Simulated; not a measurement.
# Er2Ni2Sb2, r2SCAN: a self-consistent calculation at fixed positions

Program: an electronic-structure code (development build), plane waves with its own PAW datasets. The cell is strained, with displaced atoms. It was generated, and needn't be a real material.

## Input

Lengths are in Å, energies in eV and positions fractional. Keys for the starting density, mixing and convergence are left out.

```yaml
crystal:
  lattice:
    - [-3.17992, -0.0496, 3.089961]
    - [2.964752, 0.010063, 2.874793]
    - [0.059663, 6.342836, -0.039538]
  atoms:
    - { symbol: Er, position: [0.966967, 0.008832, 0.53121] }
    - { symbol: Er, position: [0.46508, 0.541862, 0.007497] }
    - { symbol: Ni, position: [0.98905, 0.487435, 0.275676] }
    - { symbol: Ni, position: [0.484011, 0.024092, 0.759195] }
    - { symbol: Sb, position: [0.984252, 0.026242, 0.029662] }
    - { symbol: Sb, position: [0.523013, 0.487701, 0.496653] }
kpoints:
  mp_grid: { grid: [4, 4, 3], shift: [0.0, 0.0, 0.5] }
magnetization:
  spin_polarized: true
scf:
  occupations: { method: fermi_dirac }
hamiltonian:
  pseudopotentials: { kind: paw }
  xc: r2scan
basis:
  ecutwfc: 500
```

## Result

- Free energy: -48892.8872 eV per cell, -8148.8145 eV per atom (its zero depends on the PAW datasets)
- Energy extrapolated to zero smearing: -48892.8663 eV per cell
- Valence electrons: 110
- k-points at the start of the run: 26
- Spin: collinear
- Total spin moment of the cell: about 6.0 μB

Electrons near each atom are the smooth valence density's integral over a sphere (radii in Å: Er 1.40, Ni 1.38, Sb 1.40). The spheres may overlap, only waves up to 11 Å⁻¹ are summed, and the values aren't ionic charges. The spin moments are the program's own, from other spheres that don't overlap.

| Atom | Electrons | Spin moment, μB |
|---|---|---|
| Er 1 | 20.14 | 2.96 |
| Er 2 | 20.06 | 2.94 |
| Ni 3 | 18.09 | 0.00 |
| Ni 4 | 18.01 | 0.01 |
| Sb 5 | 13.39 | -0.01 |
| Sb 6 | 13.44 | -0.01 |

Long-wave Fourier components of the smooth valence density, as its integral over the cell times exp(-iG·r), in electrons:

| h k l | d, Å | Re | Im |
|---|---|---|---|
| 0 0 1 | 6.342 | -1.62 | 0.39 |
| 1 0 0 | 4.431 | 0.15 | 2.10 |
| 0 1 0 | 4.128 | 0.34 | -2.74 |
| 1 0 -1 | 3.671 | -16.1 | 19.8 |
| 1 0 1 | 3.595 | -12.3 | -34.7 |
| 0 1 1 | 3.466 | -6.71 | 35.1 |
| 0 1 -1 | 3.453 | -8.87 | -26.8 |
| 0 0 2 | 3.171 | 19.4 | -4.02 |
| 1 -1 0 | 3.066 | 17.4 | 7.64 |
| 1 1 0 | 2.977 | 19.0 | -0.96 |
| 1 -1 -1 | 2.780 | -3.06 | 5.96 |
| 1 -1 1 | 2.741 | 3.68 | 7.11 |
| 1 1 -1 | 2.707 | 4.64 | -2.19 |
| 1 1 1 | 2.682 | -1.52 | -2.16 |

This state isn't known to be the ground state. An open f shell has many self-consistent states, and a run often ends in a higher one.
